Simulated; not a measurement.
# Ge4Rh4Sm4, PBE: a self-consistent calculation at fixed positions

Program: an electronic-structure code (development build), plane waves with its own PAW datasets. The cell is a known structure type with other elements put in, then strained and with its atoms displaced. It was generated, and needn't be a real material.

## Input

Lengths are in Å, energies in eV and positions fractional. Keys for the starting density, mixing and convergence are left out.

```yaml
crystal:
  lattice:
    - [6.902509, 0.173462, 0.03983]
    - [0.108569, 4.357144, 0.000811]
    - [0.044307, 0.001442, 7.707166]
  atoms:
    - { symbol: Ge, position: [0.794638, 0.226821, 0.609287] }
    - { symbol: Ge, position: [0.715514, 0.733445, 0.107867] }
    - { symbol: Ge, position: [0.288481, 0.242039, 0.885035] }
    - { symbol: Ge, position: [0.212935, 0.752771, 0.387349] }
    - { symbol: Rh, position: [0.145293, 0.252087, 0.553133] }
    - { symbol: Rh, position: [0.348582, 0.742051, 0.065189] }
    - { symbol: Rh, position: [0.641409, 0.259121, 0.942495] }
    - { symbol: Rh, position: [0.858157, 0.743727, 0.440518] }
    - { symbol: Sm, position: [0.508786, 0.237324, 0.303263] }
    - { symbol: Sm, position: [0.003336, 0.741376, 0.802524] }
    - { symbol: Sm, position: [0.012319, 0.244717, 0.202204] }
    - { symbol: Sm, position: [0.492634, 0.75456, 0.698366] }
kpoints:
  mp_grid: { grid: [3, 4, 3], shift: [0.5, 0.0, 0.0] }
magnetization:
  spin_polarized: false
scf:
  occupations: { method: fermi_dirac }
  lower_state_search: "off"
hamiltonian:
  pseudopotentials: { kind: paw }
  xc: pbe
basis:
  ecutwfc: 420
```

## Result

- Free energy: -75762.0511 eV per cell, -6313.5043 eV per atom (its zero depends on the PAW datasets)
- Energy extrapolated to zero smearing: -75760.5980 eV per cell
- Valence electrons: 188
- k-points at the start of the run: 19
- Spin: not polarised

Electrons near each atom are the smooth valence density's integral over a sphere (radii in Å: Ge 1.40, Rh 1.40, Sm 1.40). The spheres may overlap, only waves up to 11 Å⁻¹ are summed, and the values aren't ionic charges.

| Atom | Electrons |
|---|---|
| Ge 1 | 13.21 |
| Ge 2 | 13.15 |
| Ge 3 | 13.19 |
| Ge 4 | 13.25 |
| Rh 5 | 16.37 |
| Rh 6 | 16.33 |
| Rh 7 | 16.33 |
| Rh 8 | 16.34 |
| Sm 9 | 13.80 |
| Sm 10 | 13.80 |
| Sm 11 | 13.81 |
| Sm 12 | 13.79 |

Long-wave Fourier components of the smooth valence density, as its integral over the cell times exp(-iG·r), in electrons:

| h k l | d, Å | Re | Im |
|---|---|---|---|
| 0 0 1 | 7.707 | -0.80 | -1.15 |
| 1 0 0 | 6.896 | 1.13 | -2.13 |
| 1 0 1 | 5.169 | -26.1 | -0.45 |
| 1 0 -1 | 5.110 | -25.8 | 0.37 |
| 0 1 0 | 4.353 | 0.10 | 0.08 |
| 0 0 2 | 3.853 | 11.0 | 0.83 |
| 0 1 -1 | 3.790 | -9.20 | -0.01 |
| 0 1 1 | 3.790 | 3.32 | 1.38 |
| 1 1 0 | 3.767 | 0.17 | 0.04 |
| 1 -1 0 | 3.601 | -0.85 | -1.19 |
| 2 0 0 | 3.448 | -9.72 | -1.05 |
| 1 1 1 | 3.393 | 3.54 | -1.08 |
| 1 0 2 | 3.380 | 14.3 | 1.97 |
| 1 1 -1 | 3.376 | 5.86 | -0.38 |

This state isn't known to be the ground state.
